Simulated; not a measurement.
# Cu2P4Ho2, PBE: a self-consistent calculation at fixed positions

Program: an electronic-structure code (development build), plane waves with its own PAW datasets. The cell is strained, with displaced atoms. It was generated, and needn't be a real material.

## Input

Lengths are in Å, energies in eV and positions fractional. Keys for the starting density, mixing and convergence are left out.

```yaml
crystal:
  lattice:
    - [2.573156, 2.47959, 0.078915]
    - [2.637558, -2.543604, -0.008036]
    - [-0.129646, -0.158085, -9.839257]
  atoms:
    - { symbol: Cu, position: [0.276512, 0.280334, 0.501747] }
    - { symbol: Cu, position: [0.736353, 0.694046, 0.503048] }
    - { symbol: P, position: [0.338161, 0.269624, 0.001585] }
    - { symbol: P, position: [0.762065, 0.827055, 0.00233] }
    - { symbol: Ho, position: [0.301165, 0.636505, 0.781852] }
    - { symbol: Ho, position: [0.822428, 0.190245, 0.232567] }
    - { symbol: P, position: [0.245411, 0.760346, 0.335565] }
    - { symbol: P, position: [0.718569, 0.276371, 0.676109] }
kpoints:
  mp_grid: { grid: [5, 5, 2], shift: [0.5, 0.0, 0.5] }
magnetization:
  spin_polarized: false
scf:
  occupations: { method: fermi_dirac }
  lower_state_search: "off"
hamiltonian:
  pseudopotentials: { kind: paw }
  xc: pbe
basis:
  ecutwfc: 420
```

## Result

- Free energy: -38910.5288 eV per cell, -4863.8161 eV per atom (its zero depends on the PAW datasets)
- Energy extrapolated to zero smearing: -38909.9351 eV per cell
- Valence electrons: 100
- k-points at the start of the run: 25
- Spin: not polarised

Electrons near each atom are the smooth valence density's integral over a sphere (radii in Å: Cu 1.40, P 1.39, Ho 1.40). The spheres may overlap, only waves up to 11 Å⁻¹ are summed, and the values aren't ionic charges.

| Atom | Electrons |
|---|---|
| Cu 1 | 18.92 |
| Cu 2 | 18.91 |
| P 3 | 4.76 |
| P 4 | 4.71 |
| Ho 5 | 19.40 |
| Ho 6 | 19.27 |
| P 7 | 4.92 |
| P 8 | 5.00 |

Long-wave Fourier components of the smooth valence density, as its integral over the cell times exp(-iG·r), in electrons:

| h k l | d, Å | Re | Im |
|---|---|---|---|
| 0 0 1 | 9.832 | -26.0 | 0.33 |
| 0 0 2 | 4.916 | 4.04 | 2.08 |
| 0 1 0 | 3.662 | -12.3 | -3.59 |
| 1 0 0 | 3.569 | -3.59 | -0.31 |
| 0 1 1 | 3.438 | -12.9 | -14.7 |
| 0 1 -1 | 3.425 | 28.4 | 16.6 |
| 1 0 -1 | 3.402 | -19.9 | 10.6 |
| 1 0 1 | 3.309 | 25.2 | -12.4 |
| 0 0 3 | 3.277 | -34.6 | 2.48 |
| 1 0 -2 | 2.949 | -16.8 | 2.60 |
| 0 1 2 | 2.944 | -13.0 | -1.69 |
| 0 1 -2 | 2.929 | 5.53 | 6.12 |
| 1 0 2 | 2.831 | 4.29 | -2.26 |
| 1 1 0 | 2.604 | -1.06 | 4.19 |

This state isn't known to be the ground state.
